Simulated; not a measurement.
# GeAl2Ru2, PBE: a self-consistent calculation at fixed positions

Program: an electronic-structure code (development build), plane waves with its own PAW datasets. The cell is a crystal's, with a point defect. It was generated, and needn't be a real material.

## Input

Lengths are in Å, energies in eV and positions fractional. Keys for the starting density, mixing and convergence are left out.

```yaml
crystal:
  lattice:
    - [4.309781, 0.002468, -0.000753]
    - [0.002468, 4.307665, -0.001841]
    - [-0.001012, -0.002475, 5.797791]
  atoms:
    - { symbol: Ge, position: [0.998074, 0.997225, 0.056464] }
    - { symbol: Al, position: [0.509707, 0.527747, 0.239115] }
    - { symbol: Al, position: [0.522765, 0.495664, 0.703089] }
    - { symbol: Ru, position: [0.989772, 0.480211, 0.006261] }
    - { symbol: Ru, position: [0.463639, 0.002972, 0.99135] }
kpoints:
  mp_grid: { grid: [4, 4, 3], shift: [0.0, 0.0, 0.5] }
magnetization:
  spin_polarized: false
scf:
  occupations: { method: fermi_dirac }
  lower_state_search: "off"
hamiltonian:
  pseudopotentials: { kind: paw }
  xc: pbe
basis:
  ecutwfc: 420
```

## Result

- Free energy: -17124.7284 eV per cell, -3424.9457 eV per atom (its zero depends on the PAW datasets)
- Energy extrapolated to zero smearing: -17124.6971 eV per cell
- Valence electrons: 52
- k-points at the start of the run: 26
- Spin: not polarised

Electrons near each atom are the smooth valence density's integral over a sphere (radii in Å: Ge 1.40, Al 1.40, Ru 1.40). The spheres may overlap, only waves up to 11 Å⁻¹ are summed, and the values aren't ionic charges.

| Atom | Electrons |
|---|---|
| Ge 1 | 14.48 |
| Al 2 | 2.19 |
| Al 3 | 1.94 |
| Ru 4 | 15.66 |
| Ru 5 | 15.66 |

Long-wave Fourier components of the smooth valence density, as its integral over the cell times exp(-iG·r), in electrons:

| h k l | d, Å | Re | Im |
|---|---|---|---|
| 0 0 1 | 5.798 | 39.0 | -4.19 |
| 1 0 0 | 4.310 | 9.07 | -1.64 |
| 0 1 0 | 4.308 | 8.85 | -1.40 |
| 1 0 -1 | 3.459 | 9.97 | 2.84 |
| 0 1 -1 | 3.459 | 9.78 | 1.14 |
| 1 0 1 | 3.458 | 10.3 | -6.20 |
| 0 1 1 | 3.456 | 10.1 | -3.88 |
| 1 1 0 | 3.049 | -8.57 | -3.92 |
| 1 -1 0 | 3.045 | -8.64 | -1.95 |
| 0 0 2 | 2.899 | 25.2 | -6.26 |
| 1 1 -1 | 2.699 | -8.68 | -0.10 |
| 1 1 1 | 2.697 | -8.53 | -6.44 |
| 1 -1 1 | 2.696 | -8.48 | -4.83 |
| 1 -1 -1 | 2.695 | -8.85 | 1.51 |

This state isn't known to be the ground state.
